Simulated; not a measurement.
# Cd2SiPS6, a composed functional: a self-consistent calculation at fixed positions

Program: an electronic-structure code (development build), plane waves with its own PAW datasets. The cell is a crystal's, with a point defect. It was generated, and needn't be a real material.

## Input

Lengths are in Å, energies in eV and positions fractional. Keys for the starting density, mixing and convergence are left out.

```yaml
crystal:
  lattice:
    - [3.160564, 5.433709, 0.00744]
    - [-3.137361, 5.420313, -0.001999]
    - [-3.135243, 1.805581, 6.55023]
  atoms:
    - { symbol: Cd, position: [0.336492, 0.308759, 0.000889] }
    - { symbol: Cd, position: [0.65642, 0.636669, 0.001101] }
    - { symbol: Si, position: [0.078642, 0.877577, 0.16971] }
    - { symbol: P, position: [0.952425, 0.112394, 0.818916] }
    - { symbol: S, position: [0.803922, 0.103464, 0.291365] }
    - { symbol: S, position: [0.089158, 0.508, 0.260014] }
    - { symbol: S, position: [0.412199, 0.793412, 0.275498] }
    - { symbol: S, position: [0.258045, 0.882461, 0.735658] }
    - { symbol: S, position: [0.906481, 0.491317, 0.743161] }
    - { symbol: S, position: [0.60311, 0.165458, 0.734861] }
kpoints:
  mp_grid: { grid: [4, 4, 3], shift: [0.0, 0.0, 0.5] }
magnetization:
  spin_polarized: false
scf:
  occupations: { method: fermi_dirac }
  lower_state_search: "off"
hamiltonian:
  pseudopotentials: { kind: paw }
  xc: { exchange: r2scan, correlation: pbesol }
basis:
  ecutwfc: 500
```

## Result

- Free energy: -23413.1507 eV per cell, -2341.3151 eV per atom (its zero depends on the PAW datasets)
- Energy extrapolated to zero smearing: -23413.0616 eV per cell
- Valence electrons: 85
- k-points at the start of the run: 26
- Spin: not polarised

Electrons near each atom are the smooth valence density's integral over a sphere (radii in Å: Cd 1.40, Si 1.40, P 1.39, S 1.32). The spheres may overlap, only waves up to 11 Å⁻¹ are summed, and the values aren't ionic charges.

| Atom | Electrons |
|---|---|
| Cd 1 | 18.50 |
| Cd 2 | 18.62 |
| Si 3 | 4.35 |
| P 4 | 5.32 |
| S 5 | 5.33 |
| S 6 | 5.37 |
| S 7 | 5.50 |
| S 8 | 5.46 |
| S 9 | 5.43 |
| S 10 | 5.34 |

Long-wave Fourier components of the smooth valence density, as its integral over the cell times exp(-iG·r), in electrons:

| h k l | d, Å | Re | Im |
|---|---|---|---|
| 0 0 1 | 6.554 | 35.5 | 0.77 |
| 1 0 0 | 5.263 | -11.5 | -0.42 |
| 0 1 1 | 5.238 | -10.0 | -1.17 |
| 1 1 0 | 5.230 | -8.41 | -4.59 |
| 1 0 -1 | 4.765 | -12.3 | -0.60 |
| 0 1 0 | 4.762 | -11.5 | -2.62 |
| 1 1 1 | 4.753 | -9.43 | -3.80 |
| 1 0 1 | 3.658 | -16.5 | -1.05 |
| 0 1 2 | 3.643 | -15.6 | -1.57 |
| 1 1 -1 | 3.641 | -15.3 | -2.50 |
| 0 0 2 | 3.277 | 9.28 | 1.57 |
| 0 1 -1 | 3.190 | -17.5 | -3.68 |
| 1 1 2 | 3.186 | -13.6 | 0.04 |
| 1 0 -2 | 3.186 | -15.9 | -1.16 |

This state isn't known to be the ground state.
